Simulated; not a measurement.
# Li2SnCu, a composed functional: a self-consistent calculation at fixed positions

Program: an electronic-structure code (development build), plane waves with its own PAW datasets. The cell is strained, with displaced atoms. It was generated, and needn't be a real material.

## Input

Lengths are in Å, energies in eV and positions fractional. Keys for the starting density, mixing and convergence are left out.

```yaml
crystal:
  lattice:
    - [-0.006746, 2.98245, 3.183088]
    - [3.312728, -0.035948, 3.212291]
    - [3.237826, 2.93675, 0.038954]
  atoms:
    - { symbol: Li, position: [0.482723, 0.570365, 0.511136] }
    - { symbol: Sn, position: [0.962843, 0.025906, 0.010548] }
    - { symbol: Cu, position: [0.767859, 0.709924, 0.796101] }
    - { symbol: Li, position: [0.329212, 0.184893, 0.301153] }
kpoints:
  mp_grid: { grid: [3, 3, 4], shift: [0, 0, 0] }
magnetization:
  spin_polarized: false
scf:
  occupations: { method: fermi_dirac, width: 0.0308 }
hamiltonian:
  pseudopotentials: { kind: paw }
  xc:
    exchange: pbe
    correlation: pbe
    exx: [{ coeff: 0.39, omega: 0.763 }, { coeff: 0.049 }]
basis:
  ecutwfc: 420
```

## Result

The hybrid ran on the mesh above. Its free energy and density were then corrected to a 5×5×5 mesh, by adding the change that a PBE run showed between the two meshes.

- Free energy: -13064.1190 eV per cell, -3266.0297 eV per atom (its zero depends on the PAW datasets)
- Valence electrons: 39
- k-points at the start of the run: 19
- Spin: not polarised

Electrons near each atom are the smooth valence density's integral over a sphere (radii in Å: Li 1.40, Sn 1.40, Cu 1.40). The spheres may overlap, only waves up to 11 Å⁻¹ are summed, and the values aren't ionic charges.

| Atom | Electrons |
|---|---|
| Li 1 | 2.84 |
| Sn 2 | 12.40 |
| Cu 3 | 18.57 |
| Li 4 | 3.03 |

Long-wave Fourier components of the smooth valence density, as the integral over the cell of the density times exp(-iG·r), in electrons:

| h k l | d, Å | Re | Im |
|---|---|---|---|
| 0 1 0 | 3.674 | 4.44 | 12.8 |
| 1 0 0 | 3.634 | 7.92 | 15.8 |
| 1 1 1 | 3.618 | 6.03 | -12.8 |
| 0 0 1 | 3.562 | 11.1 | 12.6 |
| 0 1 1 | 3.277 | -6.89 | -2.58 |
| 1 1 0 | 3.178 | -6.43 | -1.95 |
| 1 0 1 | 2.977 | -4.84 | 8.50 |
| 1 2 1 | 2.306 | 21.3 | -0.88 |
| 1 0 -1 | 2.258 | 21.1 | 3.99 |
| 1 -1 0 | 2.233 | 19.3 | -2.51 |
| 2 1 1 | 2.176 | 19.8 | -3.45 |
| 1 1 2 | 2.175 | 19.3 | -7.27 |
| 0 1 -1 | 2.169 | 18.7 | 6.17 |
| 0 2 1 | 1.978 | 5.57 | -10.5 |

This state isn't known to be the ground state.
